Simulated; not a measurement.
# Cd2F4, revPBE: a self-consistent calculation at fixed positions

Program: an electronic-structure code (development build), plane waves with its own PAW datasets. The cell is a known structure type with other elements put in, at an estimated volume. It was generated, and needn't be a real material.

## Input

Lengths are in Å, energies in eV and positions fractional. Keys for the starting density, mixing and convergence are left out.

```yaml
crystal:
  lattice:
    - [5.129396, 0.0, 0.0]
    - [0.0, 5.129396, 0.0]
    - [0.0, 0.0, 3.417307]
  atoms:
    - { symbol: Cd, position: [0.0, 0.0, 0.0] }
    - { symbol: Cd, position: [0.5, 0.5, 0.5] }
    - { symbol: F, position: [0.303, 0.303, 0.0] }
    - { symbol: F, position: [0.197, 0.803, 0.5] }
    - { symbol: F, position: [0.697, 0.697, 0.0] }
    - { symbol: F, position: [0.803, 0.197, 0.5] }
kpoints:
  mp_grid: { grid: [4, 4, 5], shift: [0.5, 0.5, 0.0] }
magnetization:
  spin_polarized: false
scf:
  occupations: { method: gaussian, width: 0.0115 }
  lower_state_search: "off"
hamiltonian:
  pseudopotentials: { kind: paw }
  xc: revpbe
basis:
  ecutwfc: 420
```

## Result

- Free energy: -19761.9294 eV per cell, -3293.6549 eV per atom (its zero depends on the PAW datasets)
- Energy extrapolated to zero smearing: -19761.9294 eV per cell
- Valence electrons: 68
- k-points at the start of the run: 9
- Spin: not polarised

Electrons near each atom are the smooth valence density's integral over a sphere (radii in Å: Cd 1.40, F 0.96). The spheres may overlap, only waves up to 11 Å⁻¹ are summed, and the values aren't ionic charges.

| Atom | Electrons |
|---|---|
| Cd 1 | 18.67 |
| Cd 2 | 18.67 |
| F 3 | 6.72 |
| F 4 | 6.72 |
| F 5 | 6.72 |
| F 6 | 6.72 |

Long-wave Fourier components of the smooth valence density, as its integral over the cell times exp(-iG·r), in electrons:

| h k l | d, Å | Re | Im |
|---|---|---|---|
| 1 1 0 | 3.627 | 32.4 | 0.00 |
| 1 -1 0 | 3.627 | 32.4 | 0.00 |
| 0 1 1 | 2.844 | 19.0 | 0.00 |
| 0 1 -1 | 2.844 | 19.0 | 0.00 |
| 1 0 1 | 2.844 | 19.0 | 0.00 |
| 1 0 -1 | 2.844 | 19.0 | 0.00 |
| 0 2 0 | 2.565 | 8.41 | 0.00 |
| 2 0 0 | 2.565 | 8.41 | 0.00 |
| 1 1 1 | 2.487 | -17.5 | 0.00 |
| 1 1 -1 | 2.487 | -17.5 | 0.00 |
| 1 -1 1 | 2.487 | 17.5 | 0.00 |
| 1 -1 -1 | 2.487 | 17.5 | 0.00 |
| 1 2 0 | 2.294 | 10.7 | 0.00 |
| 1 -2 0 | 2.294 | -10.7 | 0.00 |

This state isn't known to be the ground state.
